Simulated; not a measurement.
# S2Cu4, B3LYP: a self-consistent calculation at fixed positions

Program: an electronic-structure code (development build), plane waves with its own PAW datasets. The cell is a known structure type with other elements put in, at an estimated volume. It was generated, and needn't be a real material.

## Input

Lengths are in Å, energies in eV and positions fractional. Keys for the starting density, mixing and convergence are left out.

```yaml
crystal:
  lattice:
    - [-3.01898061, 3.01898061, 2.51079363]
    - [3.01898061, -3.01898061, 2.51079363]
    - [3.01898061, 3.01898061, -2.51079363]
  atoms:
    - { symbol: S, position: [0.25, 0.25, 0.0] }
    - { symbol: S, position: [0.75, 0.75, 0.0] }
    - { symbol: Cu, position: [0.6661, 0.1661, 0.8322], spin: 1.0 }
    - { symbol: Cu, position: [0.1661, 0.3339, 0.5], spin: 1.0 }
    - { symbol: Cu, position: [0.3339, 0.8339, 0.1678], spin: 1.0 }
    - { symbol: Cu, position: [0.8339, 0.6661, 0.5], spin: 1.0 }
kpoints:
  mp_grid: { grid: [3, 3, 3], shift: [0, 0, 0] }
magnetization:
  spin_polarized: true
scf:
  occupations: { method: fermi_dirac }
hamiltonian:
  pseudopotentials: { kind: paw }
  xc: b3lyp
basis:
  ecutwfc: 420
```

## Result

The hybrid ran on the mesh above. Its free energy and density were then corrected to a 5×5×4 mesh, by adding the change that a BLYP run showed between the two meshes.

- Free energy: -28339.7991 eV per cell, -4723.2999 eV per atom (its zero depends on the PAW datasets)
- Valence electrons: 88
- k-points at the start of the run: 6
- Spin: collinear
- Total spin moment of the cell: about 0.4 μB

Electrons near each atom are the smooth valence density's integral over a sphere (radii in Å: S 1.32, Cu 1.40). The spheres may overlap, only waves up to 11 Å⁻¹ are summed, and the values aren't ionic charges. The spin moments are the program's own, from other spheres that don't overlap.

| Atom | Electrons | Spin moment, μB |
|---|---|---|
| S 1 | 5.44 | 0.18 |
| S 2 | 5.44 | 0.18 |
| Cu 3 | 18.29 | 0.01 |
| Cu 4 | 18.29 | 0.01 |
| Cu 5 | 18.29 | 0.01 |
| Cu 6 | 18.29 | 0.01 |

Long-wave Fourier components of the smooth valence density, as its integral over the cell times exp(-iG·r), in electrons:

| h k l | d, Å | Re | Im |
|---|---|---|---|
| 0 0 1 | 4.269 | -8.83 | 0.00 |
| 1 -1 0 | 4.269 | -8.83 | 0.00 |
| 1 -1 1 | 3.019 | -23.7 | 0.00 |
| 1 -1 -1 | 3.019 | -23.7 | 0.00 |
| 1 1 -1 | 2.511 | 49.7 | 0.00 |
| 0 1 1 | 2.378 | 38.9 | 0.00 |
| 0 1 -2 | 2.378 | -38.9 | 0.00 |
| 1 0 1 | 2.378 | -38.9 | 0.00 |
| 1 0 -2 | 2.378 | 38.9 | 0.00 |
| 1 -2 0 | 2.378 | -38.9 | 0.00 |
| 1 -2 1 | 2.378 | 38.9 | 0.00 |
| 2 -1 0 | 2.378 | 38.9 | 0.00 |
| 2 -1 -1 | 2.378 | -38.9 | 0.00 |
| 0 2 -1 | 2.164 | -14.7 | 0.00 |

This state isn't known to be the ground state.
